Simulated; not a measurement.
# Co5La, LDA: a self-consistent calculation at fixed positions

Program: an electronic-structure code (development build), plane waves with its own PAW datasets. The cell matches entry 1524765 of the Crystallography Open Database, at 0.991 times its volume per atom.

## Input

Lengths are in Å, energies in eV and positions fractional. Keys for the starting density, mixing and convergence are left out.

```yaml
crystal:
  lattice:
    - [5.09341974, 0.0, 0.0]
    - [-2.54670987, 4.41102711, 0.0]
    - [0.0, 0.0, 3.9578932]
  atoms:
    - { symbol: Co, position: [0.3333, 0.6667, 0.0], spin: 3, spin_axis: [-0.1297, 0.80832, -0.57428] }
    - { symbol: Co, position: [0.6666, 0.3333, 0.0], spin: 3, spin_axis: [0.32503, 0.65387, -0.68323] }
    - { symbol: La, position: [0.0, 0.0, 0.0] }
    - { symbol: Co, position: [0.5, 0.0, 0.5], spin: 3, spin_axis: [-0.3916, -0.7594, 0.51957] }
    - { symbol: Co, position: [0.5, 0.5, 0.5], spin: 3, spin_axis: [0.26076, 0.93151, -0.25355] }
    - { symbol: Co, position: [0.0, 0.5, 0.5], spin: 3, spin_axis: [0.78691, -0.53958, 0.29937] }
kpoints:
  mp_grid: { grid: [4, 4, 5], shift: [0.0, 0.0, 0.0] }
magnetization:
  noncollinear: true
  spin_orbit: false
scf:
  occupations: { method: fermi_dirac }
hamiltonian:
  pseudopotentials: { kind: paw }
  xc: lda
basis:
  ecutwfc: 420
```

## Result

- Free energy: -31389.6235 eV per cell, -5231.6039 eV per atom (its zero depends on the PAW datasets)
- Energy extrapolated to zero smearing: -31389.4562 eV per cell
- Valence electrons: 96
- k-points at the start of the run: 48
- Spin: spinor wavefunctions
- Total spin moment of the cell: about (3.4, 4.7, -3.6) μB

Electrons near each atom are the smooth valence density's integral over a sphere (radii in Å: Co 1.39, La 1.40). The spheres may overlap, only waves up to 11 Å⁻¹ are summed, and the values aren't ionic charges. The spin moments are the program's own, under a smooth weight round each atom that overlaps its neighbours', so an atom can show some of a neighbour's spin and they needn't add up to the total.

| Atom | Electrons | Spin moment (x, y, z), μB |
|---|---|---|
| Co 1 | 16.84 | 0.72, 0.98, -0.77 |
| Co 2 | 16.84 | 0.72, 0.98, -0.77 |
| La 3 | 8.36 | -0.06, -0.08, 0.06 |
| Co 4 | 16.84 | 0.71, 0.96, -0.76 |
| Co 5 | 16.84 | 0.71, 0.96, -0.76 |
| Co 6 | 16.84 | 0.71, 0.96, -0.76 |

Long-wave Fourier components of the smooth valence density, as its integral over the cell times exp(-iG·r), in electrons:

| h k l | d, Å | Re | Im |
|---|---|---|---|
| 1 0 0 | 4.411 | -22.6 | 0.00 |
| 1 -1 0 | 4.411 | -22.6 | 0.00 |
| 0 1 0 | 4.411 | -22.6 | 0.00 |
| 0 0 1 | 3.958 | -8.18 | 0.00 |
| 1 0 1 | 2.946 | 3.90 | 0.00 |
| 1 0 -1 | 2.946 | 3.90 | 0.00 |
| 1 -1 1 | 2.946 | 3.90 | 0.00 |
| 1 -1 -1 | 2.946 | 3.90 | 0.00 |
| 0 1 1 | 2.946 | 3.90 | 0.00 |
| 0 1 -1 | 2.946 | 3.90 | 0.00 |
| 2 -1 0 | 2.547 | 14.3 | 0.01 |
| 1 1 0 | 2.547 | 14.3 | 0.01 |
| 1 -2 0 | 2.547 | 14.3 | 0.01 |
| 2 0 0 | 2.205 | 22.6 | -0.01 |

This state isn't known to be the ground state.
